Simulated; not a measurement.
# O2Bi2Cl2, r2SCAN: a self-consistent calculation at fixed positions

Program: an electronic-structure code (development build), plane waves with its own PAW datasets. The cell is a crystal's, with a point defect. It was generated, and needn't be a real material. It carries a charge of -1 e.

## Input

Lengths are in Å, energies in eV and positions fractional. Keys for the starting density, mixing and convergence are left out.

```yaml
crystal:
  lattice:
    - [3.744789, 0.069925, 0.031192]
    - [0.069925, 3.874214, 0.144531]
    - [0.059013, 0.273445, 7.170529]
  atoms:
    - { symbol: O, position: [0.245657, 0.239835, 0.175501] }
    - { symbol: Bi, position: [0.752588, 0.745605, 0.824267] }
    - { symbol: Bi, position: [0.257949, 0.758867, 0.003445] }
    - { symbol: O, position: [0.762237, 0.252493, 0.993877] }
    - { symbol: Cl, position: [0.255594, 0.260119, 0.638447] }
    - { symbol: Cl, position: [0.752938, 0.777927, 0.350432] }
kpoints:
  mp_grid: { grid: [5, 5, 3], shift: [0.5, 0.0, 0.0] }
magnetization:
  spin_polarized: false
scf:
  occupations: { method: gaussian, width: 0.0402 }
  lower_state_search: "off"
hamiltonian:
  pseudopotentials: { kind: paw }
  xc: r2scan
total_charge: -1
basis:
  ecutwfc: 500
```

## Result

- Free energy: -28103.9943 eV per cell, -4683.9991 eV per atom (its zero depends on the PAW datasets)
- Energy extrapolated to zero smearing: -28103.9905 eV per cell
- Valence electrons: 57
- k-points at the start of the run: 38
- Spin: not polarised

Electrons near each atom are the smooth valence density's integral over a sphere (radii in Å: O 0.95, Bi 1.40, Cl 1.28). The spheres may overlap, only waves up to 11 Å⁻¹ are summed, and the values aren't ionic charges.

| Atom | Electrons |
|---|---|
| O 1 | 5.49 |
| Bi 2 | 13.71 |
| Bi 3 | 13.55 |
| O 4 | 5.67 |
| Cl 5 | 6.32 |
| Cl 6 | 6.21 |

Long-wave Fourier components of the smooth valence density, as the integral over the cell of the density times exp(-iG·r), in electrons:

| h k l | d, Å | Re | Im |
|---|---|---|---|
| 0 0 1 | 7.155 | 19.4 | 6.06 |
| 0 1 0 | 3.864 | 1.04 | 9.38 |
| 1 0 0 | 3.743 | 0.12 | 0.18 |
| 0 0 2 | 3.577 | 3.60 | 3.55 |
| 0 1 1 | 3.512 | -5.36 | 5.07 |
| 1 0 1 | 3.336 | -5.83 | -2.03 |
| 0 1 -1 | 3.298 | 5.66 | 7.11 |
| 1 0 -1 | 3.297 | 5.99 | -1.74 |
| 1 1 0 | 2.738 | -6.10 | -0.72 |
| 0 1 2 | 2.729 | -14.2 | 1.10 |
| 1 -1 0 | 2.642 | 5.70 | 0.29 |
| 1 1 1 | 2.613 | 9.24 | -4.10 |
| 1 0 2 | 2.605 | -14.7 | -4.37 |
| 1 0 -2 | 2.567 | 14.1 | -4.63 |

This state isn't known to be the ground state.
